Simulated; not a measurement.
# Si2Au, RPBE with spin-orbit coupling: a self-consistent calculation at fixed positions

Program: an electronic-structure code (development build), plane waves with its own PAW datasets. The cell is a known structure type with other elements put in, then strained and with its atoms displaced. It was generated, and needn't be a real material.

## Input

Lengths are in Å, energies in eV and positions fractional. Keys for the starting density, mixing and convergence are left out.

```yaml
crystal:
  lattice:
    - [3.810698, 0.023997, 0.030402]
    - [-1.884567, 3.245797, -0.007554]
    - [0.034081, 0.009898, 4.177393]
  atoms:
    - { symbol: Si, position: [0.323158, 0.66477, 0.543433] }
    - { symbol: Si, position: [0.670467, 0.287177, 0.47665] }
    - { symbol: Au, position: [0.95031, 0.948184, 0.004402] }
kpoints:
  mp_grid: { grid: [5, 6, 4], shift: [0.5, 0.0, 0.5] }
magnetization:
  noncollinear: true
  spin_orbit: true
scf:
  occupations: { method: fermi_dirac }
hamiltonian:
  pseudopotentials: { kind: paw_fr }
  xc: rpbe
basis:
  ecutwfc: 420
```

## Result

- Free energy: -14476.8799 eV per cell, -4825.6266 eV per atom (its zero depends on the PAW datasets)
- Energy extrapolated to zero smearing: -14476.8629 eV per cell
- Valence electrons: 27
- k-points at the start of the run: 60
- Spin: spinor wavefunctions, with every site's spin moment under 0.01 μB

Electrons near each atom are the smooth valence density's integral over a sphere (radii in Å: Si 1.40, Au 1.40). The spheres may overlap, only waves up to 11 Å⁻¹ are summed, and the values aren't ionic charges.

| Atom | Electrons |
|---|---|
| Si 1 | 3.78 |
| Si 2 | 3.78 |
| Au 3 | 17.76 |

Long-wave Fourier components of the smooth valence density, as its integral over the cell times exp(-iG·r), in electrons:

| h k l | d, Å | Re | Im |
|---|---|---|---|
| 0 0 1 | 4.177 | 10.6 | -0.15 |
| 1 0 0 | 3.307 | 10.8 | 3.87 |
| 1 -1 0 | 3.271 | 10.8 | 0.06 |
| 0 1 0 | 3.258 | 10.9 | 3.86 |
| 1 0 1 | 2.614 | 10.6 | 2.83 |
| 1 -1 1 | 2.590 | 10.8 | -0.53 |
| 0 1 1 | 2.574 | 9.82 | 2.98 |
| 1 0 -1 | 2.573 | 9.84 | 3.39 |
| 0 1 -1 | 2.563 | 9.97 | 3.58 |
| 1 -1 -1 | 2.561 | 10.9 | 0.08 |
| 0 0 2 | 2.088 | 8.02 | -0.47 |
| 2 -1 0 | 1.905 | 5.93 | 1.93 |
| 1 1 0 | 1.897 | 4.80 | 3.75 |
| 1 -2 0 | 1.877 | 5.64 | -2.00 |

This state isn't known to be the ground state.
